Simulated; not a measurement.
# Fe2O2Br2, PBE +U: a self-consistent calculation at fixed positions

Program: an electronic-structure code (development build), plane waves with its own PAW datasets. The cell is a known structure type with other elements put in, then strained and with its atoms displaced. It was generated, and needn't be a real material.

## Input

Lengths are in Å, energies in eV and positions fractional. Keys for the starting density, mixing and convergence are left out.

```yaml
crystal:
  lattice:
    - [3.852386, -0.039091, -0.013735]
    - [-0.082874, 8.590969, 0.017622]
    - [-0.012087, 0.007315, 3.591639]
  atoms:
    - { symbol: Fe, position: [0.010794, 0.087093, 0.5038] }
    - { symbol: Fe, position: [0.504225, 0.899916, 0.996861] }
    - { symbol: O, position: [0.994545, 0.918178, 0.98517] }
    - { symbol: O, position: [0.492584, 0.086761, 0.493437] }
    - { symbol: Br, position: [0.003981, 0.299298, 4.7e-05] }
    - { symbol: Br, position: [0.494253, 0.702112, 0.509674] }
kpoints:
  mp_grid: { grid: [5, 2, 5], shift: [0.0, 0.0, 0.5] }
magnetization:
  spin_polarized: true
scf:
  occupations: { method: fermi_dirac }
hamiltonian:
  pseudopotentials: { kind: paw }
  xc: pbe
  hubbard:
    projectors: all-electron-ortho-atomic
    sites: [{ species: Fe, l: d, u_eff: 6.8 }]
basis:
  ecutwfc: 420
```

## Result

- Free energy: -15656.2781 eV per cell, -2609.3797 eV per atom (its zero depends on the PAW datasets)
- Energy extrapolated to zero smearing: -15656.2032 eV per cell
- Valence electrons: 58
- k-points at the start of the run: 26
- Spin: collinear
- Total spin moment of the cell: about 6.0 μB

Electrons near each atom are the smooth valence density's integral over a sphere (radii in Å: Fe 1.40, O 0.95, Br 1.40). The spheres may overlap, only waves up to 11 Å⁻¹ are summed, and the values aren't ionic charges. The spin moments are the program's own, from other spheres that don't overlap.

| Atom | Electrons | Spin moment, μB |
|---|---|---|
| Fe 1 | 15.60 | 3.06 |
| Fe 2 | 15.59 | 3.09 |
| O 3 | 5.64 | -0.20 |
| O 4 | 5.62 | -0.24 |
| Br 5 | 5.98 | -0.28 |
| Br 6 | 6.06 | -0.19 |

Long-wave Fourier components of the smooth valence density, as its integral over the cell times exp(-iG·r), in electrons:

| h k l | d, Å | Re | Im |
|---|---|---|---|
| 0 1 0 | 8.590 | 31.4 | 0.89 |
| 0 2 0 | 4.295 | 7.66 | 0.73 |
| 1 0 0 | 3.852 | -0.03 | -0.83 |
| 0 0 1 | 3.592 | -0.02 | 1.02 |
| 1 -1 0 | 3.541 | 1.37 | 15.1 |
| 1 1 0 | 3.489 | -0.21 | -15.7 |
| 0 1 1 | 3.318 | -1.01 | 12.0 |
| 0 1 -1 | 3.309 | 0.01 | 10.8 |
| 1 -2 0 | 2.896 | 3.21 | 9.70 |
| 0 3 0 | 2.863 | -0.34 | -0.58 |
| 1 2 0 | 2.840 | 0.66 | -9.98 |
| 0 2 1 | 2.761 | -1.73 | 29.9 |
| 0 2 -1 | 2.750 | -0.98 | 29.4 |
| 1 0 -1 | 2.636 | -8.49 | 0.90 |

This state isn't known to be the ground state.
